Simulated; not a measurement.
# P2PrNi2, PBE: a self-consistent calculation at fixed positions

Program: an electronic-structure code (development build), plane waves with its own PAW datasets. The cell is a known structure type with other elements put in, at an estimated volume. It was generated, and needn't be a real material.

## Input

Lengths are in Å, energies in eV and positions fractional. Keys for the starting density, mixing and convergence are left out.

```yaml
crystal:
  lattice:
    - [0.0, 3.95089, 0.0]
    - [3.95089, 0.0, 0.0]
    - [1.975445, 1.975445, -4.748562]
  atoms:
    - { symbol: P, position: [0.376, 0.376, 0.248] }
    - { symbol: P, position: [0.624, 0.624, 0.752] }
    - { symbol: Pr, position: [0.0, 0.0, 0.0] }
    - { symbol: Ni, position: [0.75, 0.25, 0.5] }
    - { symbol: Ni, position: [0.25, 0.75, 0.5] }
kpoints:
  mp_grid: { grid: [5, 5, 4], shift: [0.5, 0.5, 0.0] }
magnetization:
  spin_polarized: false
scf:
  occupations: { method: cold, width: 0.0736 }
  lower_state_search: "off"
hamiltonian:
  pseudopotentials: { kind: paw }
  xc: pbe
basis:
  ecutwfc: 420
```

## Result

- Free energy: -20129.8765 eV per cell, -4025.9753 eV per atom (its zero depends on the PAW datasets)
- Energy extrapolated to zero smearing: -20129.8685 eV per cell
- Valence electrons: 59
- k-points at the start of the run: 33
- Spin: not polarised

Electrons near each atom are the smooth valence density's integral over a sphere (radii in Å: P 1.39, Pr 1.40, Ni 1.38). The spheres may overlap, only waves up to 11 Å⁻¹ are summed, and the values aren't ionic charges.

| Atom | Electrons |
|---|---|
| P 1 | 4.93 |
| P 2 | 4.93 |
| Pr 3 | 10.52 |
| Ni 4 | 18.03 |
| Ni 5 | 18.03 |

Long-wave Fourier components of the smooth valence density, as its integral over the cell times exp(-iG·r), in electrons:

| h k l | d, Å | Re | Im |
|---|---|---|---|
| 0 0 1 | 4.749 | -22.8 | 0.00 |
| 0 1 0 | 3.648 | 3.58 | 0.00 |
| 0 1 1 | 3.648 | 3.58 | 0.00 |
| 1 0 0 | 3.648 | 3.58 | 0.00 |
| 1 0 1 | 3.648 | 3.58 | 0.00 |
| 1 1 1 | 2.794 | -18.4 | 0.00 |
| 1 -1 0 | 2.794 | -18.4 | 0.00 |
| 0 1 2 | 2.470 | 5.43 | 0.00 |
| 0 1 -1 | 2.470 | 5.43 | 0.00 |
| 1 0 2 | 2.470 | 5.43 | 0.00 |
| 1 0 -1 | 2.470 | 5.43 | 0.00 |
| 1 1 0 | 2.408 | 27.9 | 0.00 |
| 1 1 2 | 2.408 | 27.9 | 0.00 |
| 1 -1 1 | 2.408 | 27.9 | 0.00 |

This state isn't known to be the ground state.
